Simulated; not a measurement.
# Bi2K6, r2SCAN: a self-consistent calculation at fixed positions

Program: an electronic-structure code (development build), plane waves with its own PAW datasets. The cell is strained, with displaced atoms. It was generated, and needn't be a real material.

## Input

Lengths are in Å, energies in eV and positions fractional. Keys for the starting density, mixing and convergence are left out.

```yaml
crystal:
  lattice:
    - [3.028105, 5.02198, 0.053043]
    - [-3.161778, 5.099156, 0.03595]
    - [0.03025, 0.090926, 11.150816]
  atoms:
    - { symbol: Bi, position: [0.318333, 0.371228, 0.274479] }
    - { symbol: Bi, position: [0.713914, 0.700438, 0.752485] }
    - { symbol: K, position: [0.032413, 0.928924, 0.242345] }
    - { symbol: K, position: [0.993704, 0.090197, 0.716867] }
    - { symbol: K, position: [0.382961, 0.297145, 0.593957] }
    - { symbol: K, position: [0.655287, 0.636644, 0.082159] }
    - { symbol: K, position: [0.333136, 0.345199, 0.894162] }
    - { symbol: K, position: [0.700732, 0.638444, 0.427057] }
kpoints:
  mp_grid: { grid: [4, 4, 2], shift: [0.0, 0.5, 0.5] }
magnetization:
  spin_polarized: false
scf:
  occupations: { method: fermi_dirac }
  lower_state_search: "off"
hamiltonian:
  pseudopotentials: { kind: paw }
  xc: r2scan
basis:
  ecutwfc: 500
```

## Result

- Free energy: -34080.1845 eV per cell, -4260.0231 eV per atom (its zero depends on the PAW datasets)
- Energy extrapolated to zero smearing: -34080.1823 eV per cell
- Valence electrons: 84
- k-points at the start of the run: 16
- Spin: not polarised

Electrons near each atom are the smooth valence density's integral over a sphere (radii in Å: Bi 1.40, K 1.40). The spheres may overlap, only waves up to 11 Å⁻¹ are summed, and the values aren't ionic charges.

| Atom | Electrons |
|---|---|
| Bi 1 | 12.92 |
| Bi 2 | 12.93 |
| K 3 | 7.88 |
| K 4 | 7.86 |
| K 5 | 7.84 |
| K 6 | 7.82 |
| K 7 | 7.82 |
| K 8 | 7.83 |

Long-wave Fourier components of the smooth valence density, as the integral over the cell of the density times exp(-iG·r), in electrons:

| h k l | d, Å | Re | Im |
|---|---|---|---|
| 0 0 1 | 11.149 | -3.95 | 1.97 |
| 0 0 2 | 5.575 | -25.9 | 0.50 |
| 0 1 0 | 5.341 | -15.3 | 0.26 |
| 1 0 0 | 5.220 | -8.81 | 1.38 |
| 1 1 0 | 5.059 | -13.6 | 3.13 |
| 0 1 1 | 4.824 | -2.15 | 7.65 |
| 0 1 -1 | 4.809 | 0.13 | -1.41 |
| 1 0 1 | 4.752 | -11.9 | 0.00 |
| 1 0 -1 | 4.703 | 11.2 | -0.13 |
| 1 1 1 | 4.637 | 9.82 | -9.14 |
| 1 1 -1 | 4.577 | -7.04 | 5.63 |
| 0 1 2 | 3.864 | -5.82 | -6.59 |
| 0 1 -2 | 3.849 | -7.00 | 5.70 |
| 1 0 2 | 3.837 | -7.07 | 1.52 |

This state isn't known to be the ground state.
